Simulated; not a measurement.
# Ca5S5, r2SCAN: a self-consistent calculation at fixed positions

Program: an electronic-structure code (development build), plane waves with its own PAW datasets. The cell is a slab in vacuum. It was generated, and needn't be a real material.

## Input

Lengths are in Å, energies in eV and positions fractional. Keys for the starting density, mixing and convergence are left out.

```yaml
crystal:
  lattice:
    - [3.93759, 0.0, 0.0]
    - [2.055336, 3.545597, 0.0]
    - [0.0, 0.0, 26.285432]
  atoms:
    - { symbol: Ca, position: [0.132841, 0.036463, 0.02923] }
    - { symbol: Ca, position: [0.529197, 0.315183, 0.156739] }
    - { symbol: Ca, position: [0.753301, 0.74606, 0.279397] }
    - { symbol: Ca, position: [0.183111, 0.088481, 0.40654] }
    - { symbol: Ca, position: [0.66732, 0.319529, 0.533851] }
    - { symbol: S, position: [0.790862, 0.793957, 0.101966] }
    - { symbol: S, position: [0.187663, 0.022817, 0.223332] }
    - { symbol: S, position: [0.467703, 0.423458, 0.340214] }
    - { symbol: S, position: [0.86153, 0.673794, 0.463797] }
    - { symbol: S, position: [0.166943, 0.115373, 0.583831] }
kpoints:
  mp_grid: { grid: [5, 5, 1], shift: [0.5, 0.0, 0.0] }
magnetization:
  spin_polarized: true
scf:
  occupations: { method: fermi_dirac }
hamiltonian:
  pseudopotentials: { kind: paw }
  xc: r2scan
basis:
  ecutwfc: 500
```

## Result

- Free energy: -13654.2222 eV per cell, -1365.4222 eV per atom (its zero depends on the PAW datasets)
- Energy extrapolated to zero smearing: -13654.1783 eV per cell
- Valence electrons: 80
- k-points at the start of the run: 13
- Spin: collinear
- Total spin moment of the cell: about 0.9 μB

Electrons near each atom are the smooth valence density's integral over a sphere (radii in Å: Ca 1.40, S 1.32). The spheres may overlap, only waves up to 11 Å⁻¹ are summed, and the values aren't ionic charges. The spin moments are the program's own, from other spheres that don't overlap.

| Atom | Electrons | Spin moment, μB |
|---|---|---|
| Ca 1 | 8.30 | 0.00 |
| Ca 2 | 8.59 | 0.00 |
| Ca 3 | 8.58 | 0.00 |
| Ca 4 | 8.48 | 0.00 |
| Ca 5 | 8.76 | 0.05 |
| S 6 | 5.46 | 0.00 |
| S 7 | 5.47 | 0.00 |
| S 8 | 5.42 | 0.01 |
| S 9 | 5.42 | 0.06 |
| S 10 | 5.30 | 0.41 |

Long-wave Fourier components of the smooth valence density, as its integral over the cell times exp(-iG·r), in electrons:

| h k l | d, Å | Re | Im |
|---|---|---|---|
| 0 0 1 | 26.285 | -13.0 | -35.9 |
| 0 0 2 | 13.143 | 10.4 | -8.59 |
| 0 0 3 | 8.762 | -5.35 | -1.23 |
| 0 0 4 | 6.571 | 3.15 | -9.54 |
| 0 0 5 | 5.257 | 3.34 | 1.61 |
| 0 0 6 | 4.381 | -2.62 | -4.65 |
| 0 0 7 | 3.755 | 12.9 | 0.70 |
| 0 1 0 | 3.546 | 8.28 | -7.92 |
| 0 1 1 | 3.514 | 7.62 | 2.82 |
| 0 1 -1 | 3.514 | 2.71 | 7.25 |
| 1 1 0 | 3.478 | 2.22 | -7.74 |
| 1 1 1 | 3.448 | 1.86 | 7.60 |
| 1 1 -1 | 3.448 | -0.31 | 0.38 |
| 0 1 2 | 3.423 | -1.69 | -9.13 |

This state isn't known to be the ground state.
